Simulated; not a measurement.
# LuCo2O4, a composed functional: a self-consistent calculation at fixed positions

Program: an electronic-structure code (development build), plane waves with its own PAW datasets. The cell is a known structure type with other elements put in, then strained and with its atoms displaced. It was generated, and needn't be a real material.

## Input

Lengths are in Å, energies in eV and positions fractional. Keys for the starting density, mixing and convergence are left out.

```yaml
crystal:
  lattice:
    - [3.43182, -0.001525, 0.039556]
    - [-1.717231, 3.067034, -0.034822]
    - [0.097761, -2.086722, 8.424868]
  atoms:
    - { symbol: Lu, position: [0.014666, 0.019723, 0.005491] }
    - { symbol: Co, position: [0.216626, 0.43089, 0.637786] }
    - { symbol: Co, position: [0.770762, 0.528907, 0.347455] }
    - { symbol: O, position: [0.090288, 0.227599, 0.393993] }
    - { symbol: O, position: [0.888236, 0.761351, 0.61625] }
    - { symbol: O, position: [0.299461, 0.582713, 0.885588] }
    - { symbol: O, position: [0.709575, 0.418046, 0.133698] }
kpoints:
  mp_grid: { grid: [4, 4, 1], shift: [0, 0, 0] }
magnetization:
  spin_polarized: false
scf:
  occupations: { method: fermi_dirac }
hamiltonian:
  pseudopotentials: { kind: paw }
  xc:
    exchange: pbe
    correlation: pbe
    exx: [{ coeff: 0.2, omega: 0.983 }, { coeff: 0.093 }]
basis:
  ecutwfc: 420
```

## Result

The hybrid ran on the mesh above. Its free energy and density were then corrected to a 6×6×2 mesh, by adding the change that a PBE run showed between the two meshes.

- Free energy: -27250.0789 eV per cell, -3892.8684 eV per atom (its zero depends on the PAW datasets)
- Valence electrons: 83
- k-points at the start of the run: 10
- Spin: not polarised

Electrons near each atom are the smooth valence density's integral over a sphere (radii in Å: Lu 1.40, Co 1.39, O 0.95). The spheres may overlap, only waves up to 11 Å⁻¹ are summed, and the values aren't ionic charges.

| Atom | Electrons |
|---|---|
| Lu 1 | 23.02 |
| Co 2 | 16.61 |
| Co 3 | 16.89 |
| O 4 | 5.60 |
| O 5 | 5.59 |
| O 6 | 5.73 |
| O 7 | 5.79 |

Long-wave Fourier components of the smooth valence density, as its integral over the cell times exp(-iG·r), in electrons:

| h k l | d, Å | Re | Im |
|---|---|---|---|
| 0 0 1 | 8.413 | 3.05 | -1.92 |
| 0 0 2 | 4.206 | 14.9 | -2.15 |
| 0 1 -1 | 3.047 | 28.4 | -0.67 |
| 1 0 0 | 2.978 | 25.8 | -0.85 |
| 0 1 0 | 2.973 | -13.4 | -5.04 |
| 1 -1 0 | 2.966 | 24.3 | 0.47 |
| 1 -1 1 | 2.931 | -12.4 | 1.51 |
| 1 0 -1 | 2.903 | -14.6 | -1.30 |
| 0 0 3 | 2.804 | 36.8 | 2.02 |
| 0 1 -2 | 2.769 | 25.2 | -0.75 |
| 1 0 1 | 2.721 | 27.8 | -1.32 |
| 1 -1 -1 | 2.680 | 28.5 | -1.50 |
| 0 1 1 | 2.609 | 20.6 | 1.26 |
| 1 -1 2 | 2.604 | 24.3 | 0.89 |

This state isn't known to be the ground state.
